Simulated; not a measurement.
# TlPbN3O6, a composed functional: a self-consistent calculation at fixed positions

Program: an electronic-structure code (development build), plane waves with its own PAW datasets. The cell is a known structure type with other elements put in, then strained and with its atoms displaced. It was generated, and needn't be a real material.

## Input

Lengths are in Å, energies in eV and positions fractional. Keys for the starting density, mixing and convergence are left out.

```yaml
crystal:
  lattice:
    - [5.629795, 0.08967, -0.025294]
    - [0.08967, 5.522619, -0.027814]
    - [-0.025294, -0.027814, 5.625652]
  atoms:
    - { symbol: Tl, position: [0.999896, 0.007371, 0.003269] }
    - { symbol: Pb, position: [0.515874, 0.490532, 0.496916] }
    - { symbol: "N", position: [0.005455, 0.53268, 0.490968] }
    - { symbol: "N", position: [0.496898, 0.011919, 0.505972] }
    - { symbol: "N", position: [0.522676, 0.527542, 0.978446] }
    - { symbol: O, position: [0.021948, 0.249364, 0.505624] }
    - { symbol: O, position: [0.005376, 0.775392, 0.495309] }
    - { symbol: O, position: [0.51132, 0.014045, 0.217715] }
    - { symbol: O, position: [0.501478, 0.971071, 0.741338] }
    - { symbol: O, position: [0.247276, 0.501951, 0.006699] }
    - { symbol: O, position: [0.767696, 0.475677, 0.004067] }
kpoints:
  mp_grid: { grid: [3, 3, 3], shift: [0.5, 0.5, 0.0] }
magnetization:
  spin_polarized: false
scf:
  occupations: { method: fermi_dirac }
  lower_state_search: "off"
hamiltonian:
  pseudopotentials: { kind: paw }
  xc: { exchange: r2scan, correlation: pbe }
basis:
  ecutwfc: 500
```

## Result

- Free energy: -27914.5999 eV per cell, -2537.6909 eV per atom (its zero depends on the PAW datasets)
- Energy extrapolated to zero smearing: -27914.4313 eV per cell
- Valence electrons: 78
- k-points at the start of the run: 14
- Spin: not polarised

Electrons near each atom are the smooth valence density's integral over a sphere (radii in Å: Tl 1.40, Pb 1.40, N 1.02, O 0.95). The spheres may overlap, only waves up to 11 Å⁻¹ are summed, and the values aren't ionic charges.

| Atom | Electrons |
|---|---|
| Tl 1 | 11.06 |
| Pb 2 | 11.67 |
| N 3 | 5.01 |
| N 4 | 4.96 |
| N 5 | 4.86 |
| O 6 | 5.40 |
| O 7 | 5.67 |
| O 8 | 5.38 |
| O 9 | 5.67 |
| O 10 | 5.43 |
| O 11 | 5.60 |

Long-wave Fourier components of the smooth valence density, as its integral over the cell times exp(-iG·r), in electrons:

| h k l | d, Å | Re | Im |
|---|---|---|---|
| 1 0 0 | 5.627 | -4.27 | 0.89 |
| 0 0 1 | 5.625 | -4.08 | -0.25 |
| 0 1 0 | 5.520 | -3.96 | -0.24 |
| 1 1 0 | 4.006 | 4.80 | -1.08 |
| 1 0 -1 | 3.996 | 4.15 | 1.63 |
| 1 0 1 | 3.961 | 4.47 | -0.32 |
| 0 1 -1 | 3.959 | 5.39 | -0.34 |
| 0 1 1 | 3.921 | 3.01 | -0.12 |
| 1 -1 0 | 3.879 | 4.08 | -0.79 |
| 1 1 -1 | 3.284 | 6.37 | -2.03 |
| 1 1 1 | 3.243 | 10.5 | -1.52 |
| 1 -1 1 | 3.195 | 4.88 | 3.37 |
| 1 -1 -1 | 3.192 | 7.34 | 2.46 |
| 2 0 0 | 2.814 | 29.9 | -3.43 |

This state isn't known to be the ground state.
